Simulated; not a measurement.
# Tm2Cs2Ti2Se6, PBE: a self-consistent calculation at fixed positions

Program: an electronic-structure code (development build), plane waves with its own PAW datasets. The cell is a known structure type with other elements put in, at an estimated volume. It was generated, and needn't be a real material.

## Input

Lengths are in Å, energies in eV and positions fractional. Keys for the starting density, mixing and convergence are left out.

```yaml
crystal:
  lattice:
    - [4.164424, 0.0, 0.0]
    - [2.082212, -7.641784, 0.0]
    - [0.0, 0.0, -10.849102]
  atoms:
    - { symbol: Tm, position: [0.0, 0.0, 0.0], spin: 2.0 }
    - { symbol: Tm, position: [0.0, 0.0, 0.5], spin: 2.0 }
    - { symbol: Cs, position: [0.74249, 0.51502, 0.75] }
    - { symbol: Cs, position: [0.25751, 0.48498, 0.25] }
    - { symbol: Ti, position: [0.45927, 0.08146, 0.75], spin: -1.0 }
    - { symbol: Ti, position: [0.54073, 0.91854, 0.25], spin: -1.0 }
    - { symbol: Se, position: [0.37827, 0.24346, 0.9512] }
    - { symbol: Se, position: [0.62173, 0.75654, 0.4512] }
    - { symbol: Se, position: [0.62173, 0.75654, 0.0488] }
    - { symbol: Se, position: [0.37827, 0.24346, 0.5488] }
    - { symbol: Se, position: [0.06034, 0.87932, 0.75] }
    - { symbol: Se, position: [0.93966, 0.12068, 0.25] }
kpoints:
  mp_grid: { grid: [5, 3, 2], shift: [0.5, 0.0, 0.0] }
magnetization:
  spin_polarized: true
scf:
  occupations: { method: fermi_dirac, width: 0.1248 }
hamiltonian:
  pseudopotentials: { kind: paw }
  xc: pbe
basis:
  ecutwfc: 420
```

## Result

- Free energy: -74995.4355 eV per cell, -6249.6196 eV per atom (its zero depends on the PAW datasets)
- Energy extrapolated to zero smearing: -74995.0221 eV per cell
- Valence electrons: 184
- k-points at the start of the run: 16
- Spin: collinear
- Total spin moment of the cell: about 0.2 μB

Electrons near each atom are the smooth valence density's integral over a sphere (radii in Å: Tm 1.40, Cs 1.40, Ti 1.40, Se 1.40). The spheres may overlap, only waves up to 11 Å⁻¹ are summed, and the values aren't ionic charges. The spin moments are the program's own, from other spheres that don't overlap.

| Atom | Electrons | Spin moment, μB |
|---|---|---|
| Tm 1 | 20.89 | 1.34 |
| Tm 2 | 20.89 | 1.34 |
| Cs 3 | 6.69 | -0.01 |
| Cs 4 | 6.69 | -0.01 |
| Ti 5 | 10.84 | -0.88 |
| Ti 6 | 10.84 | -0.88 |
| Se 7 | 15.11 | 0.02 |
| Se 8 | 15.11 | 0.02 |
| Se 9 | 15.11 | 0.02 |
| Se 10 | 15.11 | 0.02 |
| Se 11 | 15.14 | 0.03 |
| Se 12 | 15.14 | 0.03 |

Long-wave Fourier components of the smooth valence density, as its integral over the cell times exp(-iG·r), in electrons:

| h k l | d, Å | Re | Im |
|---|---|---|---|
| 0 1 0 | 7.642 | 71.1 | 0.00 |
| 0 1 1 | 6.247 | 6.54 | 0.00 |
| 0 1 -1 | 6.247 | -6.54 | 0.00 |
| 0 0 2 | 5.425 | 25.7 | 0.00 |
| 0 1 2 | 4.423 | 14.4 | 0.00 |
| 0 1 -2 | 4.423 | 14.4 | 0.00 |
| 1 0 0 | 4.018 | 5.49 | 0.00 |
| 1 1 0 | 4.018 | 5.49 | 0.00 |
| 0 2 0 | 3.821 | 4.59 | 0.00 |
| 1 0 1 | 3.768 | 15.2 | 0.00 |
| 1 0 -1 | 3.768 | -15.2 | 0.00 |
| 1 1 1 | 3.768 | -15.2 | 0.00 |
| 1 1 -1 | 3.768 | 15.2 | 0.00 |
| 0 2 1 | 3.604 | -7.43 | 0.00 |

This state isn't known to be the ground state. An open f shell has many self-consistent states, and a run often ends in a higher one.
